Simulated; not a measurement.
# Ni8As16, r2SCAN: a self-consistent calculation at fixed positions

Program: an electronic-structure code (development build), plane waves with its own PAW datasets. The cell is strained, with displaced atoms. It was generated, and needn't be a real material.

## Input

Lengths are in Å, energies in eV and positions fractional. Keys for the starting density, mixing and convergence are left out.

```yaml
crystal:
  lattice:
    - [4.898569, 5.967664, -3.63734]
    - [0.002835, 5.968893, 3.643155]
    - [4.887337, -5.960725, 3.633606]
  atoms:
    - { symbol: Ni, position: [0.999796, 0.994283, 0.999961] }
    - { symbol: Ni, position: [0.482341, 0.978662, 0.479445] }
    - { symbol: Ni, position: [0.276634, 0.52282, 0.739918] }
    - { symbol: Ni, position: [0.769832, 0.477018, 0.250524] }
    - { symbol: Ni, position: [0.230462, 0.516514, 0.283632] }
    - { symbol: Ni, position: [0.022104, 0.994414, 0.49926] }
    - { symbol: Ni, position: [0.710108, 0.464619, 0.716058] }
    - { symbol: Ni, position: [0.514839, 0.01306, 0.017859] }
    - { symbol: As, position: [0.419415, 0.681708, 0.775169] }
    - { symbol: As, position: [0.191071, 0.167294, 0.031692] }
    - { symbol: As, position: [0.953465, 0.704472, 0.268065] }
    - { symbol: As, position: [0.694246, 0.17037, 0.499587] }
    - { symbol: As, position: [0.304828, 0.82735, 0.475979] }
    - { symbol: As, position: [0.077538, 0.315546, 0.726998] }
    - { symbol: As, position: [0.839903, 0.752019, 0.944931] }
    - { symbol: As, position: [0.553271, 0.318026, 0.265525] }
    - { symbol: As, position: [0.215405, 0.32156, 0.433907] }
    - { symbol: As, position: [0.022888, 0.764082, 0.671481] }
    - { symbol: As, position: [0.77315, 0.335563, 0.972788] }
    - { symbol: As, position: [0.549322, 0.816758, 0.210762] }
    - { symbol: As, position: [0.502059, 0.169862, 0.789493] }
    - { symbol: As, position: [0.254505, 0.670645, 0.016795] }
    - { symbol: As, position: [0.975174, 0.185745, 0.273607] }
    - { symbol: As, position: [0.756505, 0.685028, 0.546371] }
kpoints:
  mp_grid: { grid: [3, 3, 3], shift: [0.5, 0.0, 0.0] }
magnetization:
  spin_polarized: false
scf:
  occupations: { method: fermi_dirac, width: 0.0222 }
  lower_state_search: "off"
hamiltonian:
  pseudopotentials: { kind: paw }
  xc: r2scan
basis:
  ecutwfc: 500
```

## Result

- Free energy: -124593.3820 eV per cell, -5191.3909 eV per atom (its zero depends on the PAW datasets)
- Energy extrapolated to zero smearing: -124593.3735 eV per cell
- Valence electrons: 384
- k-points at the start of the run: 14
- Spin: not polarised

Electrons near each atom are the smooth valence density's integral over a sphere (radii in Å: Ni 1.38, As 1.40). The spheres may overlap, only waves up to 11 Å⁻¹ are summed, and the values aren't ionic charges.

| Atom | Electrons |
|---|---|
| Ni 1 | 18.05 |
| Ni 2 | 18.04 |
| Ni 3 | 19.06 |
| Ni 4 | 18.23 |
| Ni 5 | 17.95 |
| Ni 6 | 17.86 |
| Ni 7 | 17.76 |
| Ni 8 | 17.61 |
| As 9 | 14.91 |
| As 10 | 13.94 |
| As 11 | 14.14 |
| As 12 | 14.23 |
| As 13 | 14.28 |
| As 14 | 13.84 |
| As 15 | 13.91 |
| As 16 | 14.10 |
| As 17 | 14.20 |
| As 18 | 14.22 |
| As 19 | 14.12 |
| As 20 | 14.05 |
| As 21 | 13.91 |
| As 22 | 13.97 |
| As 23 | 14.41 |
| As 24 | 14.10 |

Long-wave Fourier components of the smooth valence density, as the integral over the cell of the density times exp(-iG·r), in electrons:

| h k l | d, Å | Re | Im |
|---|---|---|---|
| 1 0 0 | 7.692 | 5.93 | -4.10 |
| 0 0 1 | 7.682 | -12.4 | -6.81 |
| 0 1 0 | 6.218 | -6.15 | 4.49 |
| 1 0 -1 | 6.210 | -7.07 | 12.1 |
| 1 1 -1 | 5.966 | 14.3 | -14.0 |
| 1 1 0 | 5.688 | 5.66 | -0.13 |
| 0 1 -1 | 5.683 | 11.4 | 6.73 |
| 1 0 1 | 4.893 | 9.08 | -2.72 |
| 1 -1 0 | 4.279 | -13.8 | -5.74 |
| 0 1 1 | 4.277 | -6.54 | -12.5 |
| 2 1 -1 | 4.116 | 1.92 | 3.04 |
| 1 1 -2 | 4.111 | 10.4 | -11.5 |
| 2 0 0 | 3.846 | 0.97 | -10.4 |
| 1 1 1 | 3.845 | -5.32 | 8.98 |

This state isn't known to be the ground state. Spin polarisation was switched off, and a magnetic state may lie much lower.
